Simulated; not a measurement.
# Cu2Ir4S8, a composed functional: a self-consistent calculation at fixed positions

Program: an electronic-structure code (development build), plane waves with its own PAW datasets. The cell matches entry 9009941 of the Crystallography Open Database, at 0.975 times its volume per atom.

## Input

Lengths are in Å, energies in eV and positions fractional. Keys for the starting density, mixing and convergence are left out.

```yaml
crystal:
  lattice:
    - [0.0, 4.88273272, 4.88273272]
    - [4.88273272, 0.0, 4.88273272]
    - [4.88273272, 4.88273272, 0.0]
  atoms:
    - { symbol: Cu, position: [0.0, 0.0, 0.0] }
    - { symbol: Cu, position: [0.25, 0.25, 0.25] }
    - { symbol: Ir, position: [0.625, 0.625, 0.625] }
    - { symbol: Ir, position: [0.125, 0.625, 0.625] }
    - { symbol: Ir, position: [0.625, 0.625, 0.125] }
    - { symbol: Ir, position: [0.625, 0.125, 0.625] }
    - { symbol: S, position: [0.385, 0.385, 0.385] }
    - { symbol: S, position: [0.405, 0.865, 0.865] }
    - { symbol: S, position: [0.385, 0.385, 0.845] }
    - { symbol: S, position: [0.865, 0.405, 0.865] }
    - { symbol: S, position: [0.845, 0.385, 0.385] }
    - { symbol: S, position: [0.865, 0.865, 0.865] }
    - { symbol: S, position: [0.385, 0.845, 0.385] }
    - { symbol: S, position: [0.865, 0.865, 0.405] }
kpoints:
  mp_grid: { grid: [3, 3, 3], shift: [0.0, 0.0, 0.0] }
magnetization:
  spin_polarized: false
scf:
  occupations: { method: fermi_dirac }
  lower_state_search: "off"
hamiltonian:
  pseudopotentials: { kind: paw }
  xc: { exchange: r2scan, correlation: pbesol }
basis:
  ecutwfc: 500
```

## Result

- Free energy: -68395.8894 eV per cell, -4885.4207 eV per atom (its zero depends on the PAW datasets)
- Energy extrapolated to zero smearing: -68395.7791 eV per cell
- Valence electrons: 154
- k-points at the start of the run: 4
- Spin: not polarised

Electrons near each atom are the smooth valence density's integral over a sphere (radii in Å: Cu 1.40, Ir 1.40, S 1.32). The spheres may overlap, only waves up to 11 Å⁻¹ are summed, and the values aren't ionic charges.

| Atom | Electrons |
|---|---|
| Cu 1 | 18.77 |
| Cu 2 | 18.77 |
| Ir 3 | 16.35 |
| Ir 4 | 16.35 |
| Ir 5 | 16.35 |
| Ir 6 | 16.35 |
| S 7 | 5.69 |
| S 8 | 5.69 |
| S 9 | 5.69 |
| S 10 | 5.69 |
| S 11 | 5.69 |
| S 12 | 5.69 |
| S 13 | 5.69 |
| S 14 | 5.69 |

Long-wave Fourier components of the smooth valence density, as its integral over the cell times exp(-iG·r), in electrons:

| h k l | d, Å | Re | Im |
|---|---|---|---|
| 0 0 1 | 5.638 | -5.44 | 5.44 |
| 0 1 0 | 5.638 | -5.44 | 5.44 |
| 1 0 0 | 5.638 | -5.44 | 5.44 |
| 1 1 1 | 5.638 | -5.44 | -5.44 |
| 0 1 -1 | 3.453 | 31.2 | 0.00 |
| 1 0 -1 | 3.453 | 31.2 | 0.00 |
| 1 1 2 | 3.453 | 31.2 | 0.00 |
| 1 -1 0 | 3.453 | 31.2 | 0.00 |
| 1 2 1 | 3.453 | 31.2 | 0.00 |
| 2 1 1 | 3.453 | 31.2 | 0.00 |
| 0 1 2 | 2.944 | 27.8 | 27.8 |
| 0 2 1 | 2.944 | 27.8 | 27.8 |
| 1 0 2 | 2.944 | 27.8 | 27.8 |
| 1 1 -1 | 2.944 | 27.8 | -27.8 |

This state isn't known to be the ground state.
